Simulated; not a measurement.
# C2Er, a composed functional: a self-consistent calculation at fixed positions

Program: an electronic-structure code (development build), plane waves with its own PAW datasets. The cell is a known structure type with other elements put in, at an estimated volume. It was generated, and needn't be a real material.

## Input

Lengths are in Å, energies in eV and positions fractional. Keys for the starting density, mixing and convergence are left out.

```yaml
crystal:
  lattice:
    - [0.0, 3.63841, 0.0]
    - [3.63841, 0.0, 0.0]
    - [1.819205, 1.819205, -3.069599]
  atoms:
    - { symbol: C, position: [0.396, 0.396, 0.208] }
    - { symbol: C, position: [0.604, 0.604, 0.792] }
    - { symbol: Er, position: [0.0, 0.0, 0.0] }
kpoints:
  mp_grid: { grid: [4, 4, 4], shift: [0, 0, 0] }
magnetization:
  spin_polarized: false
scf:
  occupations: { method: fermi_dirac, width: 0.0415 }
hamiltonian:
  pseudopotentials: { kind: paw }
  xc: { exchange: pbe, correlation: pbe, exx: { coeff: 0.186 } }
basis:
  ecutwfc: 420
```

## Result

The hybrid ran on the mesh above. Its free energy and density were then corrected to a 6×6×6 mesh, by adding the change that a PBE run showed between the two meshes.

- Free energy: -12584.8109 eV per cell, -4194.9370 eV per atom (its zero depends on the PAW datasets)
- Valence electrons: 30
- Spin: not polarised

Electrons near each atom are the smooth valence density's integral over a sphere (radii in Å: C 1.06, Er 1.40). The spheres may overlap, only waves up to 11 Å⁻¹ are summed, and the values aren't ionic charges.

| Atom | Electrons |
|---|---|
| C 1 | 4.28 |
| C 2 | 4.28 |
| Er 3 | 20.10 |

Long-wave Fourier components of the smooth valence density, as its integral over the cell times exp(-iG·r), in electrons:

| h k l | d, Å | Re | Im |
|---|---|---|---|
| 0 1 0 | 3.130 | 11.1 | 0.00 |
| 0 1 1 | 3.130 | 11.1 | 0.00 |
| 1 0 0 | 3.130 | 11.1 | 0.00 |
| 1 0 1 | 3.130 | 11.1 | 0.00 |
| 0 0 1 | 3.070 | 15.9 | 0.00 |
| 1 1 1 | 2.573 | 17.1 | 0.00 |
| 1 -1 0 | 2.573 | 17.1 | 0.00 |
| 1 1 0 | 1.972 | 10.7 | 0.00 |
| 1 1 2 | 1.972 | 10.7 | 0.00 |
| 1 -1 1 | 1.972 | 10.7 | 0.00 |
| 1 -1 -1 | 1.972 | 10.7 | 0.00 |
| 0 2 1 | 1.819 | 11.1 | 0.00 |
| 2 0 1 | 1.819 | 11.1 | 0.00 |
| 0 1 2 | 1.784 | 9.43 | 0.00 |

A later search on this cell and these settings reached a state 161 meV per atom lower, so the state above isn't the ground state.
